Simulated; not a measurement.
# Ga4O8Cu4, PBEsol: a self-consistent calculation at fixed positions

Program: an electronic-structure code (development build), plane waves with its own PAW datasets. The cell is a slab in vacuum. It was generated, and needn't be a real material.

## Input

Lengths are in Å, energies in eV and positions fractional. Keys for the starting density, mixing and convergence are left out.

```yaml
crystal:
  lattice:
    - [2.962835, 0.0, 0.0]
    - [-1.643151, 2.605471, 0.0]
    - [0.0, 0.0, 30.316192]
  atoms:
    - { symbol: Ga, position: [0.222356, 0.674481, 0.12307] }
    - { symbol: Ga, position: [0.985975, 0.005569, 0.31056] }
    - { symbol: Ga, position: [0.656968, 0.284906, 0.499284] }
    - { symbol: Ga, position: [0.482452, 0.68069, 0.684908] }
    - { symbol: O, position: [0.982834, 0.019887, 0.092428] }
    - { symbol: O, position: [0.744064, 0.405425, 0.274302] }
    - { symbol: O, position: [0.447229, 0.767886, 0.467868] }
    - { symbol: O, position: [0.208599, 0.093869, 0.65803] }
    - { symbol: O, position: [0.736713, 0.468572, 0.151342] }
    - { symbol: O, position: [0.388057, 0.674281, 0.343524] }
    - { symbol: O, position: [0.046771, 0.096694, 0.53281] }
    - { symbol: O, position: [0.69753, 0.360502, 0.723539] }
    - { symbol: Cu, position: [0.92772, 0.052602, 0.032956] }
    - { symbol: Cu, position: [0.596556, 0.341707, 0.214417] }
    - { symbol: Cu, position: [0.459606, 0.742431, 0.413593] }
    - { symbol: Cu, position: [0.157113, 0.095751, 0.599441] }
kpoints:
  mp_grid: { grid: [7, 7, 1], shift: [0.5, 0.0, 0.0] }
magnetization:
  spin_polarized: false
scf:
  occupations: { method: fermi_dirac }
  lower_state_search: "off"
hamiltonian:
  pseudopotentials: { kind: paw }
  xc: pbesol
basis:
  ecutwfc: 420
```

## Result

- Free energy: -45806.9959 eV per cell, -2862.9372 eV per atom (its zero depends on the PAW datasets)
- Energy extrapolated to zero smearing: -45806.9426 eV per cell
- Valence electrons: 176
- k-points at the start of the run: 25
- Spin: not polarised

Electrons near each atom are the smooth valence density's integral over a sphere (radii in Å: Ga 1.40, O 0.95, Cu 1.40). The spheres may overlap, only waves up to 11 Å⁻¹ are summed, and the values aren't ionic charges.

| Atom | Electrons |
|---|---|
| Ga 1 | 14.48 |
| Ga 2 | 12.97 |
| Ga 3 | 13.65 |
| Ga 4 | 13.33 |
| O 5 | 5.82 |
| O 6 | 5.72 |
| O 7 | 5.99 |
| O 8 | 5.86 |
| O 9 | 6.02 |
| O 10 | 5.72 |
| O 11 | 5.73 |
| O 12 | 5.52 |
| Cu 13 | 18.51 |
| Cu 14 | 18.75 |
| Cu 15 | 19.20 |
| Cu 16 | 18.84 |

Long-wave Fourier components of the smooth valence density, as its integral over the cell times exp(-iG·r), in electrons:

| h k l | d, Å | Re | Im |
|---|---|---|---|
| 0 0 1 | 30.316 | -34.2 | -38.4 |
| 0 0 2 | 15.158 | 5.31 | -41.1 |
| 0 0 3 | 10.105 | 12.9 | -12.9 |
| 0 0 4 | 7.579 | -0.54 | 4.03 |
| 0 0 5 | 6.063 | -4.58 | -19.7 |
| 0 0 6 | 5.053 | 3.60 | -8.16 |
| 0 0 7 | 4.331 | 9.17 | -10.3 |
| 0 0 8 | 3.789 | -3.27 | -0.61 |
| 0 0 9 | 3.369 | 0.70 | -8.28 |
| 0 0 10 | 3.032 | 36.3 | -38.8 |
| 0 0 11 | 2.756 | -56.1 | -15.5 |
| 1 -1 0 | 2.643 | 19.8 | 5.80 |
| 1 -1 1 | 2.633 | -4.95 | 7.64 |
| 1 -1 -1 | 2.633 | 0.75 | -13.0 |

This state isn't known to be the ground state.
